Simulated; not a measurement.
# O12Sb2Ta, a composed functional: a self-consistent calculation at fixed positions

Program: an electronic-structure code (development build), plane waves with its own PAW datasets. The cell is a known structure type with other elements put in, at an estimated volume. It was generated, and needn't be a real material.

## Input

Lengths are in Å, energies in eV and positions fractional. Keys for the starting density, mixing and convergence are left out.

```yaml
crystal:
  lattice:
    - [4.857627, 0.0, 0.0]
    - [2.402812, 4.623629, 0.0]
    - [0.120816, 2.531225, 7.946216]
  atoms:
    - { symbol: O, position: [0.958, 0.2364, 0.5706] }
    - { symbol: O, position: [0.042, 0.7636, 0.4294] }
    - { symbol: O, position: [0.975, 0.2397, 0.8626] }
    - { symbol: O, position: [0.025, 0.7603, 0.1374] }
    - { symbol: Sb, position: [0.23136, 0.99248, 0.76257] }
    - { symbol: Sb, position: [0.76864, 0.00752, 0.23743] }
    - { symbol: O, position: [0.519, 0.7717, 0.9325] }
    - { symbol: O, position: [0.481, 0.2283, 0.0675] }
    - { symbol: Ta, position: [0.5, 0.5, 0.5] }
    - { symbol: O, position: [0.4715, 0.7789, 0.631] }
    - { symbol: O, position: [0.5285, 0.2211, 0.369] }
    - { symbol: O, position: [0.05, 0.7649, 0.7903] }
    - { symbol: O, position: [0.95, 0.2351, 0.2097] }
    - { symbol: O, position: [0.4104, 0.232, 0.6904] }
    - { symbol: O, position: [0.5896, 0.768, 0.3096] }
kpoints:
  mp_grid: { grid: [4, 4, 3], shift: [0.5, 0.5, 0.5] }
magnetization:
  spin_polarized: false
scf:
  occupations: { method: fermi_dirac, width: 0.0513 }
  lower_state_search: "off"
hamiltonian:
  pseudopotentials: { kind: paw }
  xc:
    exchange: { pbe: { weight: 1.0, kappa: 0.67, mu: 0.1559 } }
    correlation: pbe
basis:
  ecutwfc: 420
```

## Result

- Free energy: -29399.0464 eV per cell, -1959.9364 eV per atom (its zero depends on the PAW datasets)
- Energy extrapolated to zero smearing: -29398.9408 eV per cell
- Valence electrons: 115
- k-points at the start of the run: 24
- Spin: not polarised

Electrons near each atom are the smooth valence density's integral over a sphere (radii in Å: O 0.95, Sb 1.40, Ta 1.40). The spheres may overlap, only waves up to 11 Å⁻¹ are summed, and the values aren't ionic charges.

| Atom | Electrons |
|---|---|
| O 1 | 5.74 |
| O 2 | 5.74 |
| O 3 | 5.55 |
| O 4 | 5.55 |
| Sb 5 | 16.58 |
| Sb 6 | 16.58 |
| O 7 | 5.55 |
| O 8 | 5.55 |
| Ta 9 | 11.75 |
| O 10 | 5.75 |
| O 11 | 5.75 |
| O 12 | 5.53 |
| O 13 | 5.53 |
| O 14 | 5.75 |
| O 15 | 5.75 |

Long-wave Fourier components of the smooth valence density, as its integral over the cell times exp(-iG·r), in electrons:

| h k l | d, Å | Re | Im |
|---|---|---|---|
| 0 0 1 | 7.946 | -10.8 | 0.00 |
| 0 1 1 | 4.471 | 9.22 | 0.00 |
| 0 1 0 | 4.405 | 20.3 | 0.00 |
| 1 0 0 | 4.272 | -5.31 | 0.00 |
| 1 1 0 | 4.235 | 12.9 | 0.00 |
| 1 1 1 | 4.014 | 18.7 | 0.00 |
| 1 0 -1 | 3.990 | -18.1 | 0.00 |
| 0 0 2 | 3.973 | -18.0 | 0.00 |
| 1 0 1 | 3.571 | 34.3 | 0.00 |
| 0 1 2 | 3.531 | -34.2 | 0.00 |
| 1 1 -1 | 3.510 | -33.4 | 0.00 |
| 0 1 -1 | 3.436 | 8.87 | 0.00 |
| 1 1 2 | 3.162 | 8.11 | 0.00 |
| 1 0 -2 | 3.123 | -10.5 | 0.00 |

This state isn't known to be the ground state.
